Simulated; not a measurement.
# Rb4B2As4, r2SCAN: a self-consistent calculation at fixed positions

Program: an electronic-structure code (development build), plane waves with its own PAW datasets. The cell is a known structure type with other elements put in, at an estimated volume. It was generated, and needn't be a real material.

## Input

Lengths are in Å, energies in eV and positions fractional. Keys for the starting density, mixing and convergence are left out.

```yaml
crystal:
  lattice:
    - [0.0, 0.0, 6.232803]
    - [7.002195, -3.675121, 3.116402]
    - [7.002195, 3.675121, -3.116402]
  atoms:
    - { symbol: Rb, position: [0.3356, 0.0173, 0.6885] }
    - { symbol: Rb, position: [0.6644, 0.9827, 0.3115] }
    - { symbol: Rb, position: [0.1644, 0.6885, 0.0173] }
    - { symbol: Rb, position: [0.8356, 0.3115, 0.9827] }
    - { symbol: B, position: [0.25, 0.5, 0.5] }
    - { symbol: B, position: [0.75, 0.5, 0.5] }
    - { symbol: As, position: [0.3458, 0.7452, 0.4368] }
    - { symbol: As, position: [0.6542, 0.2548, 0.5632] }
    - { symbol: As, position: [0.1542, 0.4368, 0.7452] }
    - { symbol: As, position: [0.8458, 0.5632, 0.2548] }
kpoints:
  mp_grid: { grid: [4, 3, 3], shift: [0.0, 0.5, 0.5] }
magnetization:
  spin_polarized: false
scf:
  occupations: { method: fermi_dirac }
  lower_state_search: "off"
hamiltonian:
  pseudopotentials: { kind: paw }
  xc: r2scan
basis:
  ecutwfc: 500
```

## Result

- Free energy: -32884.7141 eV per cell, -3288.4714 eV per atom (its zero depends on the PAW datasets)
- Energy extrapolated to zero smearing: -32884.5928 eV per cell
- Valence electrons: 102
- k-points at the start of the run: 14
- Spin: not polarised

Electrons near each atom are the smooth valence density's integral over a sphere (radii in Å: Rb 1.40, B 1.15, As 1.40). The spheres may overlap, only waves up to 11 Å⁻¹ are summed, and the values aren't ionic charges.

| Atom | Electrons |
|---|---|
| Rb 1 | 7.47 |
| Rb 2 | 7.47 |
| Rb 3 | 7.47 |
| Rb 4 | 7.47 |
| B 5 | 2.42 |
| B 6 | 2.42 |
| As 7 | 13.97 |
| As 8 | 13.97 |
| As 9 | 13.97 |
| As 10 | 13.97 |

Long-wave Fourier components of the smooth valence density, as its integral over the cell times exp(-iG·r), in electrons:

| h k l | d, Å | Re | Im |
|---|---|---|---|
| 0 1 1 | 7.002 | 20.0 | 0.00 |
| 0 1 0 | 6.508 | -22.2 | 0.00 |
| 0 0 1 | 6.508 | -22.2 | 0.00 |
| 0 2 1 | 3.941 | -10.1 | 0.00 |
| 0 1 2 | 3.941 | -10.1 | 0.00 |
| 1 1 1 | 3.933 | -17.2 | 0.00 |
| 1 -1 -1 | 3.933 | 17.2 | 0.00 |
| 1 2 0 | 3.933 | 17.2 | 0.00 |
| 1 0 -2 | 3.933 | -17.2 | 0.00 |
| 0 1 -1 | 3.675 | -22.9 | 0.00 |
| 0 2 2 | 3.501 | -42.7 | 0.00 |
| 0 2 0 | 3.254 | -1.22 | 0.00 |
| 0 0 2 | 3.254 | -1.22 | 0.00 |
| 2 1 -1 | 3.116 | 56.3 | 0.00 |

This state isn't known to be the ground state.
